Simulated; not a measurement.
# Ir2O6Bi2, LDA +U: a self-consistent calculation at fixed positions

Program: an electronic-structure code (development build), plane waves with its own PAW datasets. The cell is a known structure type with other elements put in, at an estimated volume. It was generated, and needn't be a real material.

## Input

Lengths are in Å, energies in eV and positions fractional. Keys for the starting density, mixing and convergence are left out.

```yaml
crystal:
  lattice:
    - [4.026051, 0.0, 0.0]
    - [0.0, 4.026051, 0.0]
    - [0.0, 0.0, 8.052102]
  atoms:
    - { symbol: Ir, position: [0.0, 0.0, 0.0], spin: 4.0 }
    - { symbol: Ir, position: [0.0, 0.0, 0.5], spin: 4.0 }
    - { symbol: O, position: [0.5, 0.0, 0.0] }
    - { symbol: O, position: [0.5, 0.0, 0.5] }
    - { symbol: O, position: [0.0, 0.5, 0.0] }
    - { symbol: O, position: [0.0, 0.5, 0.5] }
    - { symbol: O, position: [0.0, 0.0, 0.25] }
    - { symbol: O, position: [0.0, 0.0, 0.75] }
    - { symbol: Bi, position: [0.5, 0.5, 0.25] }
    - { symbol: Bi, position: [0.5, 0.5, 0.75] }
kpoints:
  mp_grid: { grid: [5, 5, 3], shift: [0.5, 0.5, 0.5] }
magnetization:
  spin_polarized: true
scf:
  occupations: { method: fermi_dirac }
hamiltonian:
  pseudopotentials: { kind: paw }
  xc: lda
  hubbard:
    projectors: all-electron-ortho-atomic
    sites: [{ species: Ir, l: d, u_eff: 1.32 }]
basis:
  ecutwfc: 420
```

## Result

- Free energy: -50818.1506 eV per cell, -5081.8151 eV per atom (its zero depends on the PAW datasets)
- Energy extrapolated to zero smearing: -50818.1004 eV per cell
- Valence electrons: 100
- k-points at the start of the run: 12
- Spin: collinear, with every site's spin moment under 0.01 μB

Electrons near each atom are the smooth valence density's integral over a sphere (radii in Å: Ir 1.40, O 0.95, Bi 1.40). The spheres may overlap, only waves up to 11 Å⁻¹ are summed, and the values aren't ionic charges.

| Atom | Electrons |
|---|---|
| Ir 1 | 16.46 |
| Ir 2 | 16.46 |
| O 3 | 5.63 |
| O 4 | 5.63 |
| O 5 | 5.63 |
| O 6 | 5.63 |
| O 7 | 5.63 |
| O 8 | 5.63 |
| Bi 9 | 12.42 |
| Bi 10 | 12.42 |

Long-wave Fourier components of the smooth valence density, as its integral over the cell times exp(-iG·r), in electrons:

| h k l | d, Å | Re | Im |
|---|---|---|---|
| 0 0 2 | 4.026 | 14.7 | 0.00 |
| 0 1 0 | 4.026 | 14.7 | 0.00 |
| 1 0 0 | 4.026 | 14.7 | 0.00 |
| 0 1 2 | 2.847 | 24.8 | 0.00 |
| 0 1 -2 | 2.847 | 24.8 | 0.00 |
| 1 0 2 | 2.847 | 24.8 | 0.00 |
| 1 0 -2 | 2.847 | 24.8 | 0.00 |
| 1 1 0 | 2.847 | 24.8 | 0.00 |
| 1 -1 0 | 2.847 | 24.8 | 0.00 |
| 1 1 2 | 2.324 | -18.1 | 0.00 |
| 1 1 -2 | 2.324 | -18.1 | 0.00 |
| 1 -1 2 | 2.324 | -18.1 | 0.00 |
| 1 -1 -2 | 2.324 | -18.1 | 0.00 |
| 0 0 4 | 2.013 | 38.3 | 0.00 |

This state isn't known to be the ground state.
